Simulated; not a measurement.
# Fe8Ti4, r2SCAN: a self-consistent calculation at fixed positions

Program: an electronic-structure code (development build), plane waves with its own PAW datasets. The cell is strained, with displaced atoms. It was generated, and needn't be a real material.

## Input

Lengths are in Å, energies in eV and positions fractional. Keys for the starting density, mixing and convergence are left out.

```yaml
crystal:
  lattice:
    - [4.696807, 0.084552, 0.154146]
    - [-2.275179, 4.274359, -0.178338]
    - [0.251756, -0.190975, 8.142279]
  atoms:
    - { symbol: Fe, position: [0.996029, 0.008851, 0.001213] }
    - { symbol: Fe, position: [0.99458, 0.999737, 0.499661] }
    - { symbol: Ti, position: [0.344916, 0.681612, 0.054535] }
    - { symbol: Ti, position: [0.668796, 0.325918, 0.556357] }
    - { symbol: Ti, position: [0.335766, 0.659423, 0.428992] }
    - { symbol: Ti, position: [0.637523, 0.322599, 0.937592] }
    - { symbol: Fe, position: [0.822258, 0.65481, 0.253937] }
    - { symbol: Fe, position: [0.170418, 0.809585, 0.752135] }
    - { symbol: Fe, position: [0.334619, 0.171421, 0.23333] }
    - { symbol: Fe, position: [0.163677, 0.329512, 0.752878] }
    - { symbol: Fe, position: [0.842092, 0.183543, 0.243753] }
    - { symbol: Fe, position: [0.662614, 0.840804, 0.757658] }
kpoints:
  mp_grid: { grid: [4, 4, 3], shift: [0.0, 0.0, 0.5] }
magnetization:
  spin_polarized: false
scf:
  occupations: { method: fermi_dirac }
  lower_state_search: "off"
hamiltonian:
  pseudopotentials: { kind: paw }
  xc: r2scan
basis:
  ecutwfc: 500
```

## Result

- Free energy: -45901.1055 eV per cell, -3825.0921 eV per atom (its zero depends on the PAW datasets)
- Energy extrapolated to zero smearing: -45900.7815 eV per cell
- Valence electrons: 176
- k-points at the start of the run: 26
- Spin: not polarised

Electrons near each atom are the smooth valence density's integral over a sphere (radii in Å: Fe 1.40, Ti 1.40). The spheres may overlap, only waves up to 11 Å⁻¹ are summed, and the values aren't ionic charges.

| Atom | Electrons |
|---|---|
| Fe 1 | 16.05 |
| Fe 2 | 15.88 |
| Ti 3 | 10.80 |
| Ti 4 | 10.72 |
| Ti 5 | 10.75 |
| Ti 6 | 10.81 |
| Fe 7 | 15.99 |
| Fe 8 | 16.03 |
| Fe 9 | 16.05 |
| Fe 10 | 15.99 |
| Fe 11 | 16.10 |
| Fe 12 | 16.04 |

Long-wave Fourier components of the smooth valence density, as its integral over the cell times exp(-iG·r), in electrons:

| h k l | d, Å | Re | Im |
|---|---|---|---|
| 0 0 1 | 8.123 | 3.31 | -0.50 |
| 0 1 0 | 4.311 | 19.9 | -2.05 |
| 1 0 0 | 4.184 | 19.4 | 0.22 |
| 0 0 2 | 4.061 | -26.9 | 0.64 |
| 1 -1 0 | 4.055 | 19.5 | 2.96 |
| 0 1 -1 | 3.887 | 15.0 | -3.05 |
| 1 0 1 | 3.773 | 9.55 | -2.27 |
| 1 -1 1 | 3.749 | -11.8 | -1.89 |
| 0 1 1 | 3.733 | -10.3 | 0.39 |
| 1 0 -1 | 3.669 | -14.4 | -1.71 |
| 1 -1 -1 | 3.519 | 13.7 | 2.26 |
| 0 1 -2 | 3.030 | 9.52 | 2.15 |
| 1 -1 2 | 2.990 | 1.96 | -0.24 |
| 1 0 2 | 2.966 | -0.40 | 0.07 |

This state isn't known to be the ground state.
